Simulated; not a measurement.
# Ag3Li6Pb3, PBE: a self-consistent calculation at fixed positions

Program: an electronic-structure code (development build), plane waves with its own PAW datasets. The cell is a slab in vacuum. It was generated, and needn't be a real material.

## Input

Lengths are in Å, energies in eV and positions fractional. Keys for the starting density, mixing and convergence are left out.

```yaml
crystal:
  lattice:
    - [6.458857, 0.0, 0.0]
    - [-0.126123, -4.606043, 0.0]
    - [0.0, 0.0, 16.762134]
  atoms:
    - { symbol: Ag, position: [0.987353, 0.256126, 0.067001] }
    - { symbol: Ag, position: [0.496941, 0.759901, 0.211327] }
    - { symbol: Ag, position: [0.003805, 0.290402, 0.359415] }
    - { symbol: Li, position: [0.50634, 0.243987, 0.071722] }
    - { symbol: Li, position: [0.992841, 0.759407, 0.211367] }
    - { symbol: Li, position: [0.492739, 0.258286, 0.356287] }
    - { symbol: Pb, position: [0.236549, 0.774737, 0.074494] }
    - { symbol: Pb, position: [0.757033, 0.281961, 0.212113] }
    - { symbol: Pb, position: [0.239078, 0.784816, 0.354684] }
    - { symbol: Li, position: [0.765354, 0.746257, 0.067688] }
    - { symbol: Li, position: [0.232331, 0.264673, 0.213096] }
    - { symbol: Li, position: [0.746264, 0.804546, 0.359552] }
kpoints:
  mp_grid: { grid: [3, 4, 1], shift: [0.5, 0.0, 0.0] }
magnetization:
  spin_polarized: false
scf:
  occupations: { method: fermi_dirac }
  lower_state_search: "off"
hamiltonian:
  pseudopotentials: { kind: paw }
  xc: pbe
basis:
  ecutwfc: 420
```

## Result

- Free energy: -59719.4548 eV per cell, -4976.6212 eV per atom (its zero depends on the PAW datasets)
- Energy extrapolated to zero smearing: -59719.3648 eV per cell
- Valence electrons: 117
- k-points at the start of the run: 7
- Spin: not polarised

Electrons near each atom are the smooth valence density's integral over a sphere (radii in Å: Ag 1.40, Li 1.40, Pb 1.40). The spheres may overlap, only waves up to 11 Å⁻¹ are summed, and the values aren't ionic charges.

| Atom | Electrons |
|---|---|
| Ag 1 | 18.08 |
| Ag 2 | 18.11 |
| Ag 3 | 18.08 |
| Li 4 | 2.60 |
| Li 5 | 2.81 |
| Li 6 | 2.61 |
| Pb 7 | 12.12 |
| Pb 8 | 12.16 |
| Pb 9 | 12.13 |
| Li 10 | 2.60 |
| Li 11 | 2.67 |
| Li 12 | 2.54 |

Long-wave Fourier components of the smooth valence density, as the integral over the cell of the density times exp(-iG·r), in electrons:

| h k l | d, Å | Re | Im |
|---|---|---|---|
| 0 0 1 | 16.762 | 19.8 | -83.3 |
| 0 0 2 | 8.381 | -17.0 | -9.33 |
| 1 0 0 | 6.456 | 17.6 | -8.78 |
| 1 0 1 | 6.025 | -1.31 | -3.67 |
| 1 0 -1 | 6.025 | 3.98 | 6.06 |
| 0 0 3 | 5.587 | 15.9 | -21.6 |
| 1 0 2 | 5.115 | 25.7 | 0.21 |
| 1 0 -2 | 5.115 | 12.3 | -18.6 |
| 0 1 0 | 4.606 | -1.17 | -5.09 |
| 0 1 1 | 4.441 | 1.01 | 1.16 |
| 0 1 -1 | 4.441 | 1.71 | -1.64 |
| 1 0 3 | 4.225 | 9.48 | -42.4 |
| 1 0 -3 | 4.225 | 39.9 | 16.0 |
| 0 0 4 | 4.191 | -15.3 | -17.3 |

This state isn't known to be the ground state.
